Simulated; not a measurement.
# In2O4Ga2, PBE: a self-consistent calculation at fixed positions

Program: an electronic-structure code (development build), plane waves with its own PAW datasets. The cell is a known structure type with other elements put in, then strained and with its atoms displaced. It was generated, and needn't be a real material.

## Input

Lengths are in Å, energies in eV and positions fractional. Keys for the starting density, mixing and convergence are left out.

```yaml
crystal:
  lattice:
    - [1.668287, 2.921342, -0.055044]
    - [-1.684604, 2.930762, -0.009232]
    - [-0.174072, -0.141006, 12.825483]
  atoms:
    - { symbol: In, position: [0.288689, 0.357768, 0.253825] }
    - { symbol: In, position: [0.645479, 0.689515, 0.750681] }
    - { symbol: O, position: [0.327133, 0.322093, 0.094283] }
    - { symbol: O, position: [0.653166, 0.696214, 0.585012] }
    - { symbol: O, position: [0.305393, 0.32804, 0.411777] }
    - { symbol: O, position: [0.671693, 0.665573, 0.923181] }
    - { symbol: Ga, position: [0.986697, 0.98853, 0.987891] }
    - { symbol: Ga, position: [0.017958, 0.0371, 0.489664] }
kpoints:
  mp_grid: { grid: [6, 6, 2], shift: [0.5, 0.5, 0.5] }
magnetization:
  spin_polarized: false
scf:
  occupations: { method: fermi_dirac, width: 0.0863 }
  lower_state_search: "off"
hamiltonian:
  pseudopotentials: { kind: paw }
  xc: pbe
basis:
  ecutwfc: 420
```

## Result

- Free energy: -21029.5375 eV per cell, -2628.6922 eV per atom (its zero depends on the PAW datasets)
- Energy extrapolated to zero smearing: -21029.5223 eV per cell
- Valence electrons: 76
- k-points at the start of the run: 36
- Spin: not polarised

Electrons near each atom are the smooth valence density's integral over a sphere (radii in Å: In 1.40, O 0.95, Ga 1.40). The spheres may overlap, only waves up to 11 Å⁻¹ are summed, and the values aren't ionic charges.

| Atom | Electrons |
|---|---|
| In 1 | 11.59 |
| In 2 | 11.43 |
| O 3 | 5.53 |
| O 4 | 5.55 |
| O 5 | 5.64 |
| O 6 | 5.62 |
| Ga 7 | 11.80 |
| Ga 8 | 11.82 |

Long-wave Fourier components of the smooth valence density, as its integral over the cell times exp(-iG·r), in electrons:

| h k l | d, Å | Re | Im |
|---|---|---|---|
| 0 0 1 | 12.820 | -0.22 | -0.52 |
| 0 0 2 | 6.410 | 11.2 | 3.29 |
| 0 0 3 | 4.273 | 0.68 | 0.34 |
| 0 0 4 | 3.205 | 23.5 | 4.98 |
| 1 1 0 | 2.925 | -1.53 | -2.61 |
| 0 1 0 | 2.916 | 2.43 | -0.19 |
| 1 0 0 | 2.901 | 3.23 | -2.09 |
| 1 1 -1 | 2.866 | -17.7 | 2.57 |
| 0 1 1 | 2.851 | -20.6 | 4.96 |
| 1 0 -1 | 2.851 | 20.5 | 5.38 |
| 1 1 1 | 2.839 | 19.6 | 5.43 |
| 0 1 -1 | 2.836 | 20.0 | 0.30 |
| 1 0 1 | 2.808 | -20.3 | -0.33 |
| 1 1 -2 | 2.684 | 18.8 | -4.26 |

This state isn't known to be the ground state.
